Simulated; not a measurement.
# Ge4Th2Ru4, r2SCAN: a self-consistent calculation at fixed positions

Program: an electronic-structure code (development build), plane waves with its own PAW datasets. The cell is strained, with displaced atoms. It was generated, and needn't be a real material.

## Input

Lengths are in Å, energies in eV and positions fractional. Keys for the starting density, mixing and convergence are left out.

```yaml
crystal:
  lattice:
    - [-2.119137, 2.118685, 4.92345]
    - [4.219821, -0.009858, -0.003686]
    - [2.099421, 6.285755, -4.901756]
  atoms:
    - { symbol: Ge, position: [0.061935, 0.389524, 0.320656] }
    - { symbol: Ge, position: [0.571891, 0.395605, 0.83236] }
    - { symbol: Ge, position: [0.43079, 0.571837, 0.202283] }
    - { symbol: Ge, position: [0.926686, 0.631877, 0.681495] }
    - { symbol: Th, position: [0.996431, 0.977686, 0.989264] }
    - { symbol: Th, position: [0.482786, 0.026867, 0.48139] }
    - { symbol: Ru, position: [0.090206, 0.240671, 0.616525] }
    - { symbol: Ru, position: [0.648124, 0.310684, 0.101963] }
    - { symbol: Ru, position: [0.378393, 0.777496, 0.872187] }
    - { symbol: Ru, position: [0.86951, 0.749643, 0.370359] }
kpoints:
  mp_grid: { grid: [4, 5, 3], shift: [0.0, 0.5, 0.5] }
magnetization:
  spin_polarized: false
scf:
  occupations: { method: fermi_dirac, width: 0.0184 }
  lower_state_search: "off"
hamiltonian:
  pseudopotentials: { kind: paw }
  xc: r2scan
basis:
  ecutwfc: 500
```

## Result

- Free energy: -67268.4450 eV per cell, -6726.8445 eV per atom (its zero depends on the PAW datasets)
- Energy extrapolated to zero smearing: -67268.4429 eV per cell
- Valence electrons: 144
- k-points at the start of the run: 31
- Spin: not polarised

Electrons near each atom are the smooth valence density's integral over a sphere (radii in Å: Ge 1.40, Th 1.40, Ru 1.40). The spheres may overlap, only waves up to 11 Å⁻¹ are summed, and the values aren't ionic charges.

| Atom | Electrons |
|---|---|
| Ge 1 | 13.76 |
| Ge 2 | 14.00 |
| Ge 3 | 13.56 |
| Ge 4 | 13.64 |
| Th 5 | 8.56 |
| Th 6 | 8.53 |
| Ru 7 | 15.46 |
| Ru 8 | 15.69 |
| Ru 9 | 15.43 |
| Ru 10 | 15.51 |

Long-wave Fourier components of the smooth valence density, as the integral over the cell of the density times exp(-iG·r), in electrons:

| h k l | d, Å | Re | Im |
|---|---|---|---|
| 0 0 1 | 7.714 | 0.29 | -0.61 |
| 1 0 0 | 5.182 | 3.02 | 4.42 |
| 1 0 -1 | 4.916 | -36.4 | 1.72 |
| 1 -1 -1 | 3.880 | -14.9 | -1.76 |
| 0 1 0 | 3.875 | -24.7 | -0.30 |
| 1 0 1 | 3.871 | -24.1 | 2.93 |
| 0 0 2 | 3.857 | -13.8 | 6.11 |
| 1 -1 0 | 3.713 | 3.66 | -5.88 |
| 0 1 1 | 3.697 | -4.90 | 6.37 |
| 1 0 -2 | 3.555 | -3.02 | 8.46 |
| 0 1 -1 | 3.268 | -0.94 | -7.15 |
| 1 -1 -2 | 3.263 | -2.74 | -1.03 |
| 1 -1 1 | 2.985 | 7.38 | -9.01 |
| 0 1 2 | 2.971 | 6.58 | -2.42 |

This state isn't known to be the ground state.
